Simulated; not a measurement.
# Ni2S2, r2SCAN +U: a self-consistent calculation at fixed positions

Program: an electronic-structure code (development build), plane waves with its own PAW datasets. The cell is a known structure type with other elements put in, at an estimated volume. It was generated, and needn't be a real material.

## Input

Lengths are in Å, energies in eV and positions fractional. Keys for the starting density, mixing and convergence are left out.

```yaml
crystal:
  lattice:
    - [4.88714337, 2.44357169, 2.44357169]
    - [2.44357169, 4.88714337, 2.44357169]
    - [2.44357169, 2.44357169, 4.88714337]
  atoms:
    - { symbol: Ni, position: [0.0, 0.0, 0.0], spin: 2.0 }
    - { symbol: Ni, position: [0.5, 0.5, 0.5], spin: -2.0 }
    - { symbol: S, position: [0.25, 0.25, 0.25] }
    - { symbol: S, position: [0.75, 0.75, 0.75] }
kpoints:
  mp_grid: { grid: [6, 6, 6], shift: [0.0, 0.0, 0.0] }
magnetization:
  spin_polarized: true
scf:
  occupations: { method: fermi_dirac }
hamiltonian:
  pseudopotentials: { kind: paw }
  xc: r2scan
  hubbard:
    projectors: all-electron-ortho-atomic
    sites: [{ species: Ni, l: d, u_eff: 2.82 }]
basis:
  ecutwfc: 500
```

## Result

- Free energy: -13502.5710 eV per cell, -3375.6428 eV per atom (its zero depends on the PAW datasets)
- Energy extrapolated to zero smearing: -13502.5708 eV per cell
- Valence electrons: 48
- k-points at the start of the run: 32
- Spin: collinear
- Total spin moment of the cell: about 0.0 μB

Electrons near each atom are the smooth valence density's integral over a sphere (radii in Å: Ni 1.38, S 1.32). The spheres may overlap, only waves up to 11 Å⁻¹ are summed, and the values aren't ionic charges. The spin moments are the program's own, from other spheres that don't overlap.

| Atom | Electrons | Spin moment, μB |
|---|---|---|
| Ni 1 | 17.33 | 1.46 |
| Ni 2 | 17.33 | -1.46 |
| S 3 | 5.57 | 0.00 |
| S 4 | 5.57 | 0.00 |

Long-wave Fourier components of the smooth valence density, as the integral over the cell of the density times exp(-iG·r), in electrons:

| h k l | d, Å | Re | Im |
|---|---|---|---|
| 2 2 2 | 2.822 | 21.4 | 0.00 |
| 1 1 0 | 2.822 | 21.4 | 0.00 |
| 0 1 1 | 2.822 | 21.4 | 0.00 |
| 1 0 1 | 2.822 | 21.4 | 0.00 |
| 1 1 2 | 2.444 | 27.5 | 0.00 |
| 2 1 1 | 2.444 | 27.5 | 0.00 |
| 1 2 1 | 2.444 | 27.5 | 0.00 |
| 2 3 3 | 1.728 | 19.0 | 0.00 |
| 3 2 3 | 1.728 | 19.0 | 0.00 |
| 3 3 2 | 1.728 | 19.0 | 0.00 |
| 1 0 -1 | 1.728 | 19.0 | 0.00 |
| 0 1 -1 | 1.728 | 19.0 | 0.00 |
| 1 -1 0 | 1.728 | 19.0 | 0.00 |
| 3 3 4 | 1.474 | 15.6 | 0.00 |

This state isn't known to be the ground state.
